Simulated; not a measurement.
# Rb4O6C2, a composed functional: a self-consistent calculation at fixed positions

Program: an electronic-structure code (development build), plane waves with its own PAW datasets. The cell is a slab in vacuum. It was generated, and needn't be a real material.

## Input

Lengths are in Å, energies in eV and positions fractional. Keys for the starting density, mixing and convergence are left out.

```yaml
crystal:
  lattice:
    - [7.175405, 0.0, 0.0]
    - [-3.24666, 6.930911, 0.0]
    - [0.0, 0.0, 16.293238]
  atoms:
    - { symbol: Rb, position: [0.67822, 0.780546, 0.177978] }
    - { symbol: Rb, position: [0.057325, 0.369545, 0.13795] }
    - { symbol: Rb, position: [0.272674, 0.897082, 0.268635] }
    - { symbol: Rb, position: [0.492844, 0.288703, 0.048634] }
    - { symbol: O, position: [0.005112, 0.154917, 0.273626] }
    - { symbol: O, position: [0.646761, 0.122021, 0.215848] }
    - { symbol: O, position: [0.769739, 0.02772, 0.036609] }
    - { symbol: O, position: [0.133025, 0.06226, 0.099212] }
    - { symbol: O, position: [0.960687, 0.719668, 0.044761] }
    - { symbol: O, position: [0.804023, 0.467791, 0.269568] }
    - { symbol: C, position: [0.100666, 0.906556, 0.039626] }
    - { symbol: C, position: [0.669601, 0.270865, 0.265481] }
kpoints:
  mp_grid: { grid: [3, 3, 1], shift: [0.0, 0.0, 0.0] }
magnetization:
  spin_polarized: false
scf:
  occupations: { method: gaussian, width: 0.1489 }
  lower_state_search: "off"
hamiltonian:
  pseudopotentials: { kind: paw }
  xc: { exchange: r2scan, correlation: pbesol }
basis:
  ecutwfc: 500
```

## Result

- Free energy: -17051.0872 eV per cell, -1420.9239 eV per atom (its zero depends on the PAW datasets)
- Energy extrapolated to zero smearing: -17051.0108 eV per cell
- Valence electrons: 80
- k-points at the start of the run: 5
- Spin: not polarised

Electrons near each atom are the smooth valence density's integral over a sphere (radii in Å: Rb 1.40, O 0.95, C 1.06). The spheres may overlap, only waves up to 11 Å⁻¹ are summed, and the values aren't ionic charges.

| Atom | Electrons |
|---|---|
| Rb 1 | 7.46 |
| Rb 2 | 7.49 |
| Rb 3 | 7.46 |
| Rb 4 | 7.47 |
| O 5 | 5.35 |
| O 6 | 5.77 |
| O 7 | 5.33 |
| O 8 | 5.65 |
| O 9 | 5.74 |
| O 10 | 5.68 |
| C 11 | 4.14 |
| C 12 | 4.33 |

Long-wave Fourier components of the smooth valence density, as the integral over the cell of the density times exp(-iG·r), in electrons:

| h k l | d, Å | Re | Im |
|---|---|---|---|
| 0 0 1 | 16.293 | 36.1 | -54.6 |
| 0 0 2 | 8.147 | -12.1 | -27.9 |
| 0 1 0 | 6.931 | 15.1 | -10.2 |
| 1 0 0 | 6.498 | 11.3 | 10.4 |
| 0 1 1 | 6.378 | -0.25 | -11.3 |
| 0 1 -1 | 6.378 | 16.5 | 6.29 |
| 1 -1 0 | 6.242 | -1.44 | -7.64 |
| 1 0 1 | 6.036 | 14.6 | -3.21 |
| 1 0 -1 | 6.036 | -1.59 | 9.98 |
| 1 -1 1 | 5.829 | 5.29 | 1.23 |
| 1 -1 -1 | 5.829 | 9.13 | -9.70 |
| 0 0 3 | 5.431 | 5.13 | 1.53 |
| 0 1 2 | 5.279 | -1.68 | -0.17 |
| 0 1 -2 | 5.279 | 2.97 | 9.14 |

This state isn't known to be the ground state.
